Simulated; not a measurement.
# C8Sc6Rh2, PBE: a self-consistent calculation at fixed positions

Program: an electronic-structure code (development build), plane waves with its own PAW datasets. The cell is a slab in vacuum. It was generated, and needn't be a real material.

## Input

Lengths are in Å, energies in eV and positions fractional. Keys for the starting density, mixing and convergence are left out.

```yaml
crystal:
  lattice:
    - [7.847744, 0.0, 0.0]
    - [-0.765065, -5.441318, 0.0]
    - [0.0, 0.0, 12.286298]
  atoms:
    - { symbol: C, position: [0.539072, 0.801216, 0.214488] }
    - { symbol: C, position: [0.606456, 0.02308, 0.262612] }
    - { symbol: C, position: [0.8827, 0.582431, 0.110376] }
    - { symbol: C, position: [0.819646, 0.360458, 0.059813] }
    - { symbol: Sc, position: [0.432729, 0.737313, 0.037906] }
    - { symbol: Sc, position: [0.990975, 0.639675, 0.282699] }
    - { symbol: Sc, position: [0.321834, 0.044965, 0.243378] }
    - { symbol: Sc, position: [0.104821, 0.338362, 0.077752] }
    - { symbol: C, position: [0.029392, 0.047185, 0.219917] }
    - { symbol: C, position: [0.09607, 0.262125, 0.271668] }
    - { symbol: C, position: [0.392255, 0.323968, 0.102906] }
    - { symbol: C, position: [0.324803, 0.115892, 0.050424] }
    - { symbol: Rh, position: [0.309784, 0.546416, 0.234986] }
    - { symbol: Rh, position: [0.114065, 0.832653, 0.0865] }
    - { symbol: Sc, position: [0.783207, 0.955688, 0.122545] }
    - { symbol: Sc, position: [0.639476, 0.420896, 0.199346] }
kpoints:
  mp_grid: { grid: [3, 4, 1], shift: [0.5, 0.5, 0.0] }
magnetization:
  spin_polarized: false
scf:
  occupations: { method: fermi_dirac, width: 0.0128 }
  lower_state_search: "off"
hamiltonian:
  pseudopotentials: { kind: paw }
  xc: pbe
basis:
  ecutwfc: 420
```

## Result

- Free energy: -27624.9544 eV per cell, -1726.5597 eV per atom (its zero depends on the PAW datasets)
- Energy extrapolated to zero smearing: -27624.9512 eV per cell
- Valence electrons: 132
- k-points at the start of the run: 6
- Spin: not polarised

Electrons near each atom are the smooth valence density's integral over a sphere (radii in Å: C 1.06, Sc 1.40, Rh 1.40). The spheres may overlap, only waves up to 11 Å⁻¹ are summed, and the values aren't ionic charges.

| Atom | Electrons |
|---|---|
| C 1 | 4.20 |
| C 2 | 4.04 |
| C 3 | 4.21 |
| C 4 | 4.02 |
| Sc 5 | 9.69 |
| Sc 6 | 9.72 |
| Sc 7 | 10.00 |
| Sc 8 | 9.98 |
| C 9 | 4.20 |
| C 10 | 4.11 |
| C 11 | 4.26 |
| C 12 | 4.17 |
| Rh 13 | 16.58 |
| Rh 14 | 16.59 |
| Sc 15 | 9.91 |
| Sc 16 | 9.92 |

Long-wave Fourier components of the smooth valence density, as its integral over the cell times exp(-iG·r), in electrons:

| h k l | d, Å | Re | Im |
|---|---|---|---|
| 0 0 1 | 12.286 | 58.6 | -93.5 |
| 1 0 0 | 7.771 | 6.14 | -25.6 |
| 1 0 1 | 6.568 | -12.2 | -12.8 |
| 1 0 -1 | 6.568 | 21.6 | -7.43 |
| 0 0 2 | 6.143 | -25.9 | -53.3 |
| 0 1 0 | 5.441 | -5.07 | 12.5 |
| 0 1 1 | 4.975 | 9.55 | 13.5 |
| 0 1 -1 | 4.975 | -4.26 | 0.91 |
| 1 0 2 | 4.819 | 2.27 | -0.76 |
| 1 0 -2 | 4.819 | 10.9 | 8.68 |
| 1 -1 0 | 4.781 | -3.09 | 0.30 |
| 1 -1 1 | 4.456 | -0.79 | 1.45 |
| 1 -1 -1 | 4.456 | 0.68 | 0.36 |
| 1 1 0 | 4.191 | 5.46 | 4.53 |

This state isn't known to be the ground state.
